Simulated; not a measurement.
# Ir2Rb2Br6, a composed functional: a self-consistent calculation at fixed positions

Program: an electronic-structure code (development build), plane waves with its own PAW datasets. The cell is a known structure type with other elements put in, at an estimated volume. It was generated, and needn't be a real material.

## Input

Lengths are in Å, energies in eV and positions fractional. Keys for the starting density, mixing and convergence are left out.

```yaml
crystal:
  lattice:
    - [3.68737, 6.38671, 0.0]
    - [-3.68737, 6.38671, 0.0]
    - [0.0, 0.0, 6.299173]
  atoms:
    - { symbol: Ir, position: [0.0, 0.0, 0.0] }
    - { symbol: Ir, position: [0.0, 0.0, 0.5] }
    - { symbol: Rb, position: [0.3333, 0.3334, 0.75] }
    - { symbol: Rb, position: [0.6666, 0.6667, 0.25] }
    - { symbol: Br, position: [0.157, 0.686, 0.25] }
    - { symbol: Br, position: [0.314, 0.843, 0.75] }
    - { symbol: Br, position: [0.157, 0.157, 0.25] }
    - { symbol: Br, position: [0.843, 0.314, 0.75] }
    - { symbol: Br, position: [0.686, 0.157, 0.25] }
    - { symbol: Br, position: [0.843, 0.843, 0.75] }
kpoints:
  mp_grid: { grid: [2, 2, 2], shift: [0, 0, 0] }
magnetization:
  spin_polarized: false
scf:
  occupations: { method: fermi_dirac }
hamiltonian:
  pseudopotentials: { kind: paw }
  xc:
    exchange: pbe
    correlation: pbe
    exx: [{ coeff: 0.274, omega: 0.602 }, { coeff: 0.112 }]
basis:
  ecutwfc: 420
```

## Result

The hybrid ran on the mesh above. Its free energy and density were then corrected to a 3×3×3 mesh, by adding the change that a PBE run showed between the two meshes.

- Free energy: -47127.8929 eV per cell, -4712.7893 eV per atom (its zero depends on the PAW datasets)
- Valence electrons: 94
- k-points at the start of the run: 6
- Spin: not polarised

Electrons near each atom are the smooth valence density's integral over a sphere (radii in Å: Ir 1.40, Rb 1.40, Br 1.40). The spheres may overlap, only waves up to 11 Å⁻¹ are summed, and the values aren't ionic charges.

| Atom | Electrons |
|---|---|
| Ir 1 | 15.97 |
| Ir 2 | 15.97 |
| Rb 3 | 7.43 |
| Rb 4 | 7.43 |
| Br 5 | 6.19 |
| Br 6 | 6.19 |
| Br 7 | 6.19 |
| Br 8 | 6.19 |
| Br 9 | 6.19 |
| Br 10 | 6.19 |

Long-wave Fourier components of the smooth valence density, as its integral over the cell times exp(-iG·r), in electrons:

| h k l | d, Å | Re | Im |
|---|---|---|---|
| 0 1 0 | 6.387 | 30.9 | 0.00 |
| 1 0 0 | 6.387 | 30.9 | 0.00 |
| 1 1 0 | 6.387 | 30.9 | 0.00 |
| 0 1 1 | 4.485 | 3.38 | 0.00 |
| 0 1 -1 | 4.485 | -3.38 | 0.00 |
| 1 0 1 | 4.485 | 3.38 | 0.00 |
| 1 0 -1 | 4.485 | -3.38 | 0.00 |
| 1 1 1 | 4.485 | -3.38 | 0.00 |
| 1 1 -1 | 4.485 | 3.38 | 0.00 |
| 1 -1 0 | 3.687 | 26.1 | 0.01 |
| 1 2 0 | 3.687 | 26.1 | 0.00 |
| 2 1 0 | 3.687 | 26.1 | 0.00 |
| 0 2 0 | 3.193 | 7.24 | 0.00 |
| 2 0 0 | 3.193 | 7.24 | 0.00 |

This state isn't known to be the ground state.
